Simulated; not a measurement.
# K2Fe4S6, a composed functional: a self-consistent calculation at fixed positions

Program: an electronic-structure code (development build), plane waves with its own PAW datasets. The cell matches entry 9013453 of the Crystallography Open Database, at 0.985 times its volume per atom.

## Input

Lengths are in Å, energies in eV and positions fractional. Keys for the starting density, mixing and convergence are left out.

```yaml
crystal:
  lattice:
    - [4.49740405, 5.48642009, 0.0]
    - [4.49740405, -5.48642009, 0.0]
    - [0.0, 0.0, -5.38973199]
  atoms:
    - { symbol: K, position: [0.6744, 0.3256, 0.75] }
    - { symbol: K, position: [0.3256, 0.6744, 0.25] }
    - { symbol: Fe, position: [0.8488, 0.8488, 0.0] }
    - { symbol: Fe, position: [0.1512, 0.1512, 0.5] }
    - { symbol: Fe, position: [0.1512, 0.1512, 0.0] }
    - { symbol: Fe, position: [0.8488, 0.8488, 0.5] }
    - { symbol: S, position: [0.1159, 0.8841, 0.75] }
    - { symbol: S, position: [0.8841, 0.1159, 0.25] }
    - { symbol: S, position: [0.6007, 0.8303, 0.75] }
    - { symbol: S, position: [0.3993, 0.1697, 0.25] }
    - { symbol: S, position: [0.8303, 0.6007, 0.25] }
    - { symbol: S, position: [0.1697, 0.3993, 0.75] }
kpoints:
  mp_grid: { grid: [3, 3, 4], shift: [0.5, 0.5, 0.0] }
magnetization:
  spin_polarized: false
scf:
  occupations: { method: fermi_dirac }
  lower_state_search: "off"
hamiltonian:
  pseudopotentials: { kind: paw }
  xc:
    exchange: { pbe: { weight: 1.0, kappa: 1.008, mu: 0.1057 } }
    correlation: lyp
basis:
  ecutwfc: 420
```

## Result

- Free energy: -26058.1950 eV per cell, -2171.5163 eV per atom (its zero depends on the PAW datasets)
- Energy extrapolated to zero smearing: -26058.0421 eV per cell
- Valence electrons: 118
- k-points at the start of the run: 12
- Spin: not polarised

Electrons near each atom are the smooth valence density's integral over a sphere (radii in Å: K 1.40, Fe 1.40, S 1.32). The spheres may overlap, only waves up to 11 Å⁻¹ are summed, and the values aren't ionic charges.

| Atom | Electrons |
|---|---|
| K 1 | 7.80 |
| K 2 | 7.80 |
| Fe 3 | 16.06 |
| Fe 4 | 16.06 |
| Fe 5 | 16.06 |
| Fe 6 | 16.06 |
| S 7 | 5.44 |
| S 8 | 5.44 |
| S 9 | 5.34 |
| S 10 | 5.34 |
| S 11 | 5.34 |
| S 12 | 5.34 |

Long-wave Fourier components of the smooth valence density, as its integral over the cell times exp(-iG·r), in electrons:

| h k l | d, Å | Re | Im |
|---|---|---|---|
| 0 1 0 | 6.956 | 31.8 | 0.00 |
| 1 0 0 | 6.956 | 31.8 | 0.00 |
| 1 -1 0 | 5.486 | 52.1 | 0.00 |
| 1 1 0 | 4.497 | -11.3 | 0.00 |
| 0 1 1 | 4.261 | 3.89 | 0.00 |
| 0 1 -1 | 4.261 | -3.89 | 0.00 |
| 1 0 1 | 4.261 | -3.89 | 0.00 |
| 1 0 -1 | 4.261 | 3.89 | 0.00 |
| 1 -1 1 | 3.845 | 2.53 | 0.00 |
| 1 -1 -1 | 3.845 | -2.53 | 0.00 |
| 0 2 0 | 3.478 | -23.3 | 0.00 |
| 2 0 0 | 3.478 | -23.3 | 0.00 |
| 1 -2 0 | 3.388 | 37.1 | 0.00 |
| 2 -1 0 | 3.388 | 37.1 | 0.00 |

This state isn't known to be the ground state.
